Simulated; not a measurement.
# HfPb2Te4, r2SCAN +U: a self-consistent calculation at fixed positions

Program: an electronic-structure code (development build), plane waves with its own PAW datasets. The cell is a known structure type with other elements put in, then strained and with its atoms displaced. It was generated, and needn't be a real material.

## Input

Lengths are in Å, energies in eV and positions fractional. Keys for the starting density, mixing and convergence are left out.

```yaml
crystal:
  lattice:
    - [2.253936, 3.805374, -0.087935]
    - [-2.091658, 3.711682, -0.020345]
    - [-0.266776, -2.702403, 13.893313]
  atoms:
    - { symbol: Hf, position: [0.987285, 0.00868, 0.990237] }
    - { symbol: Pb, position: [0.406972, 0.460587, 0.267433] }
    - { symbol: Pb, position: [0.56618, 0.575811, 0.719584] }
    - { symbol: Te, position: [0.17621, 0.134359, 0.394833] }
    - { symbol: Te, position: [0.881926, 0.886879, 0.597885] }
    - { symbol: Te, position: [0.269254, 0.3331, 0.884295] }
    - { symbol: Te, position: [0.709854, 0.720311, 0.115612] }
kpoints:
  mp_grid: { grid: [5, 5, 2], shift: [0.5, 0.0, 0.0] }
magnetization:
  spin_polarized: false
scf:
  occupations: { method: fermi_dirac, width: 0.0844 }
  lower_state_search: "off"
hamiltonian:
  pseudopotentials: { kind: paw }
  xc: r2scan
  hubbard:
    projectors: all-electron-ortho-atomic
    sites: [{ species: Hf, l: d, u_eff: 4.79 }]
basis:
  ecutwfc: 500
```

## Result

- Free energy: -67553.0272 eV per cell, -9650.4325 eV per atom (its zero depends on the PAW datasets)
- Energy extrapolated to zero smearing: -67553.0116 eV per cell
- Valence electrons: 118
- k-points at the start of the run: 26
- Spin: not polarised

Electrons near each atom are the smooth valence density's integral over a sphere (radii in Å: Hf 1.40, Pb 1.40, Te 1.40). The spheres may overlap, only waves up to 11 Å⁻¹ are summed, and the values aren't ionic charges.

| Atom | Electrons |
|---|---|
| Hf 1 | 23.63 |
| Pb 2 | 11.98 |
| Pb 3 | 11.99 |
| Te 4 | 14.06 |
| Te 5 | 14.07 |
| Te 6 | 14.31 |
| Te 7 | 14.22 |

Eigenvalues of the Hubbard occupation matrices (for one spin):

- Hf 1 5d: 0.07 0.09 0.18 0.40 0.42

Long-wave Fourier components of the smooth valence density, as its integral over the cell times exp(-iG·r), in electrons:

| h k l | d, Å | Re | Im |
|---|---|---|---|
| 0 0 1 | 13.848 | 19.4 | 0.81 |
| 0 0 2 | 6.924 | 11.9 | 1.37 |
| 0 0 3 | 4.616 | 24.0 | 5.49 |
| 1 0 0 | 3.799 | 12.6 | -2.50 |
| 1 0 -1 | 3.793 | 12.7 | -0.33 |
| 1 1 -1 | 3.749 | 12.3 | -3.04 |
| 0 1 0 | 3.680 | 10.7 | 1.08 |
| 1 1 0 | 3.677 | 9.42 | 2.74 |
| 0 1 -1 | 3.627 | 5.35 | -0.03 |
| 1 1 -2 | 3.563 | 0.49 | 4.23 |
| 1 0 1 | 3.547 | 3.54 | 5.91 |
| 1 0 -2 | 3.533 | -2.69 | 0.70 |
| 0 1 1 | 3.491 | 1.72 | 0.01 |
| 0 0 4 | 3.462 | -5.84 | 5.20 |

This state isn't known to be the ground state.
